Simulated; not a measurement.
# Eu2Sn2Se2F2, a composed functional: a self-consistent calculation at fixed positions

Program: an electronic-structure code (development build), plane waves with its own PAW datasets. The cell is a known structure type with other elements put in, then strained and with its atoms displaced. It was generated, and needn't be a real material.

## Input

Lengths are in Å, energies in eV and positions fractional. Keys for the starting density, mixing and convergence are left out.

```yaml
crystal:
  lattice:
    - [4.270884, 0.012528, -0.031023]
    - [0.012528, 4.308025, 0.003125]
    - [-0.06884, 0.006935, 9.264401]
  atoms:
    - { symbol: Eu, position: [0.27467, 0.221806, 0.342805] }
    - { symbol: Eu, position: [0.705537, 0.744513, 0.641884] }
    - { symbol: Sn, position: [0.785154, 0.258515, 0.004384] }
    - { symbol: Sn, position: [0.222327, 0.75878, 0.001117] }
    - { symbol: Se, position: [0.75599, 0.758606, 0.201369] }
    - { symbol: Se, position: [0.266735, 0.248722, 0.789343] }
    - { symbol: F, position: [0.745563, 0.245692, 0.489648] }
    - { symbol: F, position: [0.275568, 0.759673, 0.505468] }
kpoints:
  mp_grid: { grid: [4, 4, 2], shift: [0.5, 0.5, 0.5] }
magnetization:
  spin_polarized: false
scf:
  occupations: { method: fermi_dirac }
  lower_state_search: "off"
hamiltonian:
  pseudopotentials: { kind: paw }
  xc: { exchange: { rpw86: 0.8, slater: 0.2 }, correlation: pbesol }
basis:
  ecutwfc: 420
```

## Result

- Free energy: -42184.0748 eV per cell, -5273.0094 eV per atom (its zero depends on the PAW datasets)
- Energy extrapolated to zero smearing: -42183.3600 eV per cell
- Valence electrons: 108
- k-points at the start of the run: 16
- Spin: not polarised

Electrons near each atom are the smooth valence density's integral over a sphere (radii in Å: Eu 1.40, Sn 1.40, Se 1.40, F 0.96). The spheres may overlap, only waves up to 11 Å⁻¹ are summed, and the values aren't ionic charges.

| Atom | Electrons |
|---|---|
| Eu 1 | 14.67 |
| Eu 2 | 14.70 |
| Sn 3 | 12.31 |
| Sn 4 | 12.32 |
| Se 5 | 15.17 |
| Se 6 | 15.11 |
| F 7 | 6.69 |
| F 8 | 6.71 |

Long-wave Fourier components of the smooth valence density, as its integral over the cell times exp(-iG·r), in electrons:

| h k l | d, Å | Re | Im |
|---|---|---|---|
| 0 0 1 | 9.264 | 2.29 | -1.29 |
| 0 0 2 | 4.632 | 3.47 | -2.46 |
| 0 1 0 | 4.308 | 3.15 | 0.10 |
| 1 0 0 | 4.271 | -3.29 | -0.31 |
| 0 1 1 | 3.909 | 3.56 | -2.89 |
| 0 1 -1 | 3.904 | -5.91 | 2.28 |
| 1 0 -1 | 3.900 | 1.25 | 2.67 |
| 1 0 1 | 3.857 | 14.4 | -2.99 |
| 1 0 -2 | 3.163 | -25.4 | 2.07 |
| 0 1 2 | 3.157 | 30.7 | 4.19 |
| 0 1 -2 | 3.152 | -32.1 | 0.86 |
| 1 0 2 | 3.117 | 33.4 | 2.86 |
| 0 0 3 | 3.088 | 8.10 | -0.09 |
| 1 1 0 | 3.042 | -14.1 | -3.30 |

This state isn't known to be the ground state.
